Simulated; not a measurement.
# Te2Mg6Fe2, r2SCAN: a self-consistent calculation at fixed positions

Program: an electronic-structure code (development build), plane waves with its own PAW datasets. The cell is a crystal's, with a point defect. It was generated, and needn't be a real material.

## Input

Lengths are in Å, energies in eV and positions fractional. Keys for the starting density, mixing and convergence are left out.

```yaml
crystal:
  lattice:
    - [3.569662, -0.070037, 0.035687]
    - [1.891757, -5.399463, 0.050822]
    - [-0.081795, 0.049511, -8.398868]
  atoms:
    - { symbol: Te, position: [0.8066, 0.449103, 0.769968] }
    - { symbol: Mg, position: [0.22083, 0.500781, 0.257099] }
    - { symbol: Fe, position: [0.032788, 0.015918, 0.969862] }
    - { symbol: Fe, position: [0.968897, 0.009456, 0.498484] }
    - { symbol: Mg, position: [0.348203, 0.256761, 0.952216] }
    - { symbol: Mg, position: [0.652924, 0.684797, 0.450089] }
    - { symbol: Mg, position: [0.659637, 0.73715, 0.083689] }
    - { symbol: Te, position: [0.410599, 0.252324, 0.580525] }
    - { symbol: Mg, position: [0.13232, 0.819004, 0.74003] }
    - { symbol: Mg, position: [0.953023, 0.17839, 0.241928] }
kpoints:
  mp_grid: { grid: [5, 4, 2], shift: [0.5, 0.5, 0.0] }
magnetization:
  spin_polarized: false
scf:
  occupations: { method: fermi_dirac }
  lower_state_search: "off"
hamiltonian:
  pseudopotentials: { kind: paw }
  xc: r2scan
basis:
  ecutwfc: 500
```

## Result

- Free energy: -34506.3902 eV per cell, -3450.6390 eV per atom (its zero depends on the PAW datasets)
- Energy extrapolated to zero smearing: -34506.2811 eV per cell
- Valence electrons: 124
- k-points at the start of the run: 20
- Spin: not polarised

Electrons near each atom are the smooth valence density's integral over a sphere (radii in Å: Te 1.40, Mg 1.40, Fe 1.40). The spheres may overlap, only waves up to 11 Å⁻¹ are summed, and the values aren't ionic charges.

| Atom | Electrons |
|---|---|
| Te 1 | 14.63 |
| Mg 2 | 9.30 |
| Fe 3 | 16.05 |
| Fe 4 | 16.47 |
| Mg 5 | 9.83 |
| Mg 6 | 9.23 |
| Mg 7 | 9.18 |
| Te 8 | 14.74 |
| Mg 9 | 9.53 |
| Mg 10 | 9.32 |

Long-wave Fourier components of the smooth valence density, as its integral over the cell times exp(-iG·r), in electrons:

| h k l | d, Å | Re | Im |
|---|---|---|---|
| 0 0 1 | 8.397 | -3.62 | 10.2 |
| 0 1 0 | 5.361 | 10.2 | -11.5 |
| 0 1 -1 | 4.542 | -3.03 | 0.59 |
| 0 1 1 | 4.495 | 4.97 | 1.06 |
| 0 0 2 | 4.199 | 13.9 | -0.68 |
| 1 1 0 | 3.425 | 13.5 | -5.82 |
| 1 0 0 | 3.345 | 20.0 | -0.33 |
| 0 1 -2 | 3.324 | 31.6 | -0.82 |
| 0 1 2 | 3.287 | 30.2 | -1.61 |
| 1 1 -1 | 3.197 | -3.86 | -13.1 |
| 1 1 1 | 3.147 | -2.84 | -3.30 |
| 1 0 -1 | 3.124 | 2.88 | -4.36 |
| 1 0 1 | 3.092 | 4.84 | -4.25 |
| 0 0 3 | 2.799 | -4.19 | 6.11 |

This state isn't known to be the ground state.
